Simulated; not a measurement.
# Pt2Sn2Y2, a composed functional: a self-consistent calculation at fixed positions

Program: an electronic-structure code (development build), plane waves with its own PAW datasets. The cell is a known structure type with other elements put in, at an estimated volume. It was generated, and needn't be a real material.

## Input

Lengths are in Å, energies in eV and positions fractional. Keys for the starting density, mixing and convergence are left out.

```yaml
crystal:
  lattice:
    - [-2.237058, 3.526822, 3.862472]
    - [4.474116, 0.0, 0.0]
    - [2.237058, 3.526822, -3.862472]
  atoms:
    - { symbol: Pt, position: [0.89909, 0.68259, 0.53391] }
    - { symbol: Pt, position: [0.46609, 0.68259, 0.10091] }
    - { symbol: Sn, position: [0.3206, 0.013, 0.2946] }
    - { symbol: Sn, position: [0.7054, 0.013, 0.6794] }
    - { symbol: "Y", position: [0.3058, 0.3058, 0.6942] }
    - { symbol: "Y", position: [0.8876, 0.3876, 0.1124] }
kpoints:
  mp_grid: { grid: [4, 5, 4], shift: [0.5, 0.0, 0.5] }
magnetization:
  spin_polarized: false
scf:
  occupations: { method: fermi_dirac }
  lower_state_search: "off"
hamiltonian:
  pseudopotentials: { kind: paw }
  xc: { exchange: r2scan, correlation: pbesol }
basis:
  ecutwfc: 500
```

## Result

- Free energy: -44935.3988 eV per cell, -7489.2331 eV per atom (its zero depends on the PAW datasets)
- Energy extrapolated to zero smearing: -44935.3662 eV per cell
- Valence electrons: 86
- k-points at the start of the run: 26
- Spin: not polarised

Electrons near each atom are the smooth valence density's integral over a sphere (radii in Å: Pt 1.40, Sn 1.40, Y 1.40). The spheres may overlap, only waves up to 11 Å⁻¹ are summed, and the values aren't ionic charges.

| Atom | Electrons |
|---|---|
| Pt 1 | 17.23 |
| Pt 2 | 17.23 |
| Sn 3 | 12.71 |
| Sn 4 | 12.71 |
| Y 5 | 8.93 |
| Y 6 | 8.87 |

Long-wave Fourier components of the smooth valence density, as its integral over the cell times exp(-iG·r), in electrons:

| h k l | d, Å | Re | Im |
|---|---|---|---|
| 0 0 1 | 5.209 | -7.25 | -4.01 |
| 1 0 0 | 5.209 | -7.25 | 4.01 |
| 0 1 0 | 3.872 | 1.33 | 11.9 |
| 1 -1 -1 | 3.872 | 1.33 | 11.9 |
| 1 0 -1 | 3.862 | -2.21 | -12.1 |
| 0 1 1 | 3.778 | -1.49 | 0.00 |
| 1 -1 0 | 3.778 | -1.49 | 0.00 |
| 1 0 1 | 3.527 | -24.4 | 0.00 |
| 0 1 -1 | 2.701 | -12.1 | -3.73 |
| 1 1 0 | 2.701 | -12.1 | -3.73 |
| 1 -1 -2 | 2.701 | -12.1 | -3.73 |
| 2 -1 -1 | 2.701 | -12.1 | -3.73 |
| 0 1 2 | 2.607 | -8.50 | 21.7 |
| 1 1 1 | 2.607 | -8.50 | -21.7 |

This state isn't known to be the ground state.
